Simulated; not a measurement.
# O4Bi2K2, PBE: a self-consistent calculation at fixed positions

Program: an electronic-structure code (development build), plane waves with its own PAW datasets. The cell is strained, with displaced atoms. It was generated, and needn't be a real material.

## Input

Lengths are in Å, energies in eV and positions fractional. Keys for the starting density, mixing and convergence are left out.

```yaml
crystal:
  lattice:
    - [3.948454, 4.018435, 0.128418]
    - [3.797996, -3.869349, -0.053552]
    - [3.335273, -0.047758, -4.89659]
  atoms:
    - { symbol: O, position: [0.534265, 0.938816, 0.692133] }
    - { symbol: O, position: [0.089277, 0.48753, 0.79671] }
    - { symbol: O, position: [0.503619, 0.099693, 0.267849] }
    - { symbol: O, position: [0.883897, 0.554772, 0.236976] }
    - { symbol: Bi, position: [0.153824, 0.863588, 0.708733] }
    - { symbol: Bi, position: [0.872742, 0.139471, 0.219856] }
    - { symbol: K, position: [0.603513, 0.398654, 0.750521] }
    - { symbol: K, position: [0.401688, 0.623243, 0.233046] }
kpoints:
  mp_grid: { grid: [4, 4, 4], shift: [0.0, 0.0, 0.5] }
magnetization:
  spin_polarized: false
scf:
  occupations: { method: fermi_dirac }
  lower_state_search: "off"
hamiltonian:
  pseudopotentials: { kind: paw }
  xc: pbe
basis:
  ecutwfc: 420
```

## Result

- Free energy: -30136.9777 eV per cell, -3767.1222 eV per atom (its zero depends on the PAW datasets)
- Energy extrapolated to zero smearing: -30136.9757 eV per cell
- Valence electrons: 72
- k-points at the start of the run: 32
- Spin: not polarised

Electrons near each atom are the smooth valence density's integral over a sphere (radii in Å: O 0.95, Bi 1.40, K 1.40). The spheres may overlap, only waves up to 11 Å⁻¹ are summed, and the values aren't ionic charges.

| Atom | Electrons |
|---|---|
| O 1 | 5.60 |
| O 2 | 5.77 |
| O 3 | 5.68 |
| O 4 | 5.52 |
| Bi 5 | 13.08 |
| Bi 6 | 12.86 |
| K 7 | 7.91 |
| K 8 | 7.89 |

Long-wave Fourier components of the smooth valence density, as the integral over the cell of the density times exp(-iG·r), in electrons:

| h k l | d, Å | Re | Im |
|---|---|---|---|
| 1 0 0 | 5.130 | 0.96 | 1.09 |
| 0 0 1 | 4.925 | -0.56 | -0.72 |
| 0 1 0 | 4.850 | 2.90 | 0.85 |
| 0 1 1 | 4.646 | -15.6 | -3.75 |
| 1 0 1 | 4.637 | 17.1 | 1.72 |
| 1 -1 0 | 3.939 | -15.8 | -1.16 |
| 1 1 1 | 3.845 | -0.32 | 0.21 |
| 1 1 0 | 3.218 | 10.2 | -0.02 |
| 1 -1 -1 | 3.146 | -13.1 | 5.67 |
| 1 -1 1 | 3.010 | 14.2 | 2.10 |
| 1 0 -1 | 2.989 | -7.42 | 1.91 |
| 0 1 -1 | 2.873 | 2.94 | -2.18 |
| 1 1 2 | 2.872 | -12.4 | -6.90 |
| 2 0 1 | 2.798 | 31.8 | 1.55 |

This state isn't known to be the ground state.
